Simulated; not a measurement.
# LaAs, PBE: a self-consistent calculation at fixed positions

Program: an electronic-structure code (development build), plane waves with its own PAW datasets. The cell is a known structure type with other elements put in, then strained and with its atoms displaced. It was generated, and needn't be a real material.

## Input

Lengths are in Å, energies in eV and positions fractional. Keys for the starting density, mixing and convergence are left out.

```yaml
crystal:
  lattice:
    - [-0.011479, 3.036463, 3.146712]
    - [2.971798, 0.058727, 3.076506]
    - [2.990945, 2.985405, 0.03958]
  atoms:
    - { symbol: La, position: [0.978612, 0.90304, 0.146249] }
    - { symbol: As, position: [0.505835, 0.487735, 0.517192] }
kpoints:
  mp_grid: { grid: [5, 5, 5], shift: [0.5, 0.0, 0.0] }
magnetization:
  spin_polarized: false
scf:
  occupations: { method: fermi_dirac }
  lower_state_search: "off"
hamiltonian:
  pseudopotentials: { kind: paw }
  xc: pbe
basis:
  ecutwfc: 420
```

## Result

- Free energy: -11108.8291 eV per cell, -5554.4145 eV per atom (its zero depends on the PAW datasets)
- Energy extrapolated to zero smearing: -11108.8288 eV per cell
- Valence electrons: 26
- k-points at the start of the run: 63
- Spin: not polarised

Electrons near each atom are the smooth valence density's integral over a sphere (radii in Å: La 1.40, As 1.40). The spheres may overlap, only waves up to 11 Å⁻¹ are summed, and the values aren't ionic charges.

| Atom | Electrons |
|---|---|
| La 1 | 8.30 |
| As 2 | 14.32 |

Long-wave Fourier components of the smooth valence density, as its integral over the cell times exp(-iG·r), in electrons:

| h k l | d, Å | Re | Im |
|---|---|---|---|
| 1 0 0 | 3.536 | -6.12 | 1.10 |
| 1 1 1 | 3.518 | -6.14 | -0.14 |
| 0 0 1 | 3.458 | -8.02 | -2.81 |
| 0 1 0 | 3.429 | -6.95 | 1.99 |
| 1 1 0 | 3.090 | 13.4 | 3.23 |
| 0 1 1 | 2.987 | 13.9 | -1.50 |
| 1 0 1 | 2.980 | 12.8 | -4.20 |
| 2 1 1 | 2.185 | 9.61 | -0.86 |
| 1 0 -1 | 2.159 | 8.57 | 2.18 |
| 1 2 1 | 2.137 | 9.22 | 0.84 |
| 1 1 2 | 2.113 | 8.18 | -2.86 |
| 0 1 -1 | 2.107 | 7.43 | 3.11 |
| 1 -1 0 | 2.107 | 8.95 | -1.63 |
| 2 1 0 | 1.875 | -5.88 | 0.84 |

This state isn't known to be the ground state.
